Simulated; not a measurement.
# Y8Cd8, PBE: a self-consistent calculation at fixed positions

Program: an electronic-structure code (development build), plane waves with its own PAW datasets. The cell is strained, with displaced atoms. It was generated, and needn't be a real material.

## Input

Lengths are in Å, energies in eV and positions fractional. Keys for the starting density, mixing and convergence are left out.

```yaml
crystal:
  lattice:
    - [3.656797, -3.757398, -3.655035]
    - [7.232965, 3.607944, 0.068824]
    - [0.109978, -3.690251, 7.352901]
  atoms:
    - { symbol: "Y", position: [0.726709, 0.368226, 0.116008] }
    - { symbol: "Y", position: [0.008133, 0.725202, 0.241174] }
    - { symbol: "Y", position: [0.775209, 0.859253, 0.640344] }
    - { symbol: "Y", position: [0.481447, 0.978513, 0.024846] }
    - { symbol: "Y", position: [0.26823, 0.128386, 0.35712] }
    - { symbol: "Y", position: [0.968829, 0.224486, 0.76744] }
    - { symbol: "Y", position: [0.473729, 0.498422, 0.505494] }
    - { symbol: "Y", position: [0.24668, 0.622992, 0.871682] }
    - { symbol: Cd, position: [0.011392, 0.001174, 0.003509] }
    - { symbol: Cd, position: [0.005948, 0.489226, 0.458705] }
    - { symbol: Cd, position: [0.503262, 0.770922, 0.271353] }
    - { symbol: Cd, position: [0.769927, 0.119584, 0.369731] }
    - { symbol: Cd, position: [0.502563, 0.249788, 0.734496] }
    - { symbol: Cd, position: [0.263898, 0.362833, 0.143063] }
    - { symbol: Cd, position: [0.74119, 0.61081, 0.860411] }
    - { symbol: Cd, position: [0.198446, 0.861135, 0.59732] }
kpoints:
  mp_grid: { grid: [3, 3, 3], shift: [0.5, 0.0, 0.0] }
magnetization:
  spin_polarized: false
scf:
  occupations: { method: fermi_dirac }
  lower_state_search: "off"
hamiltonian:
  pseudopotentials: { kind: paw }
  xc: pbe
basis:
  ecutwfc: 420
```

## Result

- Free energy: -96828.4535 eV per cell, -6051.7783 eV per atom (its zero depends on the PAW datasets)
- Energy extrapolated to zero smearing: -96828.2092 eV per cell
- Valence electrons: 248
- k-points at the start of the run: 14
- Spin: not polarised

Electrons near each atom are the smooth valence density's integral over a sphere (radii in Å: Y 1.40, Cd 1.40). The spheres may overlap, only waves up to 11 Å⁻¹ are summed, and the values aren't ionic charges.

| Atom | Electrons |
|---|---|
| Y 1 | 8.87 |
| Y 2 | 8.90 |
| Y 3 | 8.89 |
| Y 4 | 8.91 |
| Y 5 | 8.94 |
| Y 6 | 8.90 |
| Y 7 | 8.91 |
| Y 8 | 8.85 |
| Cd 9 | 18.95 |
| Cd 10 | 18.90 |
| Cd 11 | 18.91 |
| Cd 12 | 18.84 |
| Cd 13 | 18.88 |
| Cd 14 | 18.94 |
| Cd 15 | 18.89 |
| Cd 16 | 18.90 |

Long-wave Fourier components of the smooth valence density, as the integral over the cell of the density times exp(-iG·r), in electrons:

| h k l | d, Å | Re | Im |
|---|---|---|---|
| 0 0 1 | 7.920 | -5.01 | -9.12 |
| 0 1 0 | 7.771 | 1.00 | -0.88 |
| 1 0 0 | 6.065 | 4.61 | -1.81 |
| 0 1 -1 | 5.946 | 4.42 | -1.29 |
| 1 0 -1 | 5.377 | 5.86 | 1.57 |
| 1 1 0 | 5.361 | 7.19 | 4.02 |
| 0 1 1 | 5.219 | -0.81 | -6.00 |
| 1 1 -1 | 5.131 | 1.56 | -21.3 |
| 1 0 1 | 4.400 | -10.4 | 2.51 |
| 1 -1 0 | 4.356 | 3.64 | -3.67 |
| 1 1 1 | 3.969 | -3.84 | 5.22 |
| 0 0 2 | 3.960 | -5.86 | 7.42 |
| 1 -1 -1 | 3.943 | -5.04 | -11.0 |
| 0 2 0 | 3.886 | -2.47 | 3.31 |

This state isn't known to be the ground state.
